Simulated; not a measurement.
# Au2GeSnCa2, r2SCAN: a self-consistent calculation at fixed positions

Program: an electronic-structure code (development build), plane waves with its own PAW datasets. The cell is a crystal's, with a point defect. It was generated, and needn't be a real material.

## Input

Lengths are in Å, energies in eV and positions fractional. Keys for the starting density, mixing and convergence are left out.

```yaml
crystal:
  lattice:
    - [-2.21775, 3.454498, 3.81298]
    - [4.442546, 0.019636, -0.013848]
    - [2.248707, 3.53331, -3.867013]
  atoms:
    - { symbol: Au, position: [0.900174, 0.687908, 0.534985] }
    - { symbol: Au, position: [0.469942, 0.677846, 0.105093] }
    - { symbol: Ge, position: [0.323567, 0.013222, 0.296812] }
    - { symbol: Sn, position: [0.708836, 0.013647, 0.679578] }
    - { symbol: Ca, position: [0.307224, 0.311666, 0.69419] }
    - { symbol: Ca, position: [0.887058, 0.366571, 0.11127] }
kpoints:
  mp_grid: { grid: [4, 5, 4], shift: [0.0, 0.5, 0.0] }
magnetization:
  spin_polarized: false
scf:
  occupations: { method: gaussian, width: 0.0986 }
  lower_state_search: "off"
hamiltonian:
  pseudopotentials: { kind: paw }
  xc: r2scan
basis:
  ecutwfc: 500
```

## Result

- Free energy: -40315.8578 eV per cell, -6719.3096 eV per atom (its zero depends on the PAW datasets)
- Energy extrapolated to zero smearing: -40315.8537 eV per cell
- Valence electrons: 86
- k-points at the start of the run: 42
- Spin: not polarised

Electrons near each atom are the smooth valence density's integral over a sphere (radii in Å: Au 1.40, Ge 1.40, Sn 1.40, Ca 1.40). The spheres may overlap, only waves up to 11 Å⁻¹ are summed, and the values aren't ionic charges.

| Atom | Electrons |
|---|---|
| Au 1 | 18.13 |
| Au 2 | 18.09 |
| Ge 3 | 13.19 |
| Sn 4 | 12.67 |
| Ca 5 | 8.59 |
| Ca 6 | 8.55 |

Long-wave Fourier components of the smooth valence density, as its integral over the cell times exp(-iG·r), in electrons:

| h k l | d, Å | Re | Im |
|---|---|---|---|
| 0 0 1 | 5.204 | -8.09 | -5.31 |
| 1 0 0 | 5.125 | -7.90 | 4.26 |
| 1 -1 -1 | 3.854 | 1.29 | 13.7 |
| 0 1 0 | 3.833 | 2.19 | 12.6 |
| 1 0 -1 | 3.833 | -2.14 | -13.6 |
| 0 1 1 | 3.764 | -2.18 | -2.29 |
| 1 -1 0 | 3.734 | -0.41 | -0.05 |
| 1 0 1 | 3.494 | -26.1 | 2.05 |
| 1 -1 -2 | 2.704 | -13.8 | -2.14 |
| 0 1 -1 | 2.679 | -12.9 | -3.08 |
| 2 -1 -1 | 2.670 | -14.7 | -5.95 |
| 1 1 0 | 2.667 | -12.4 | -4.99 |
| 0 1 2 | 2.608 | -9.39 | 24.4 |
| 0 0 2 | 2.602 | -3.13 | -22.8 |

This state isn't known to be the ground state.
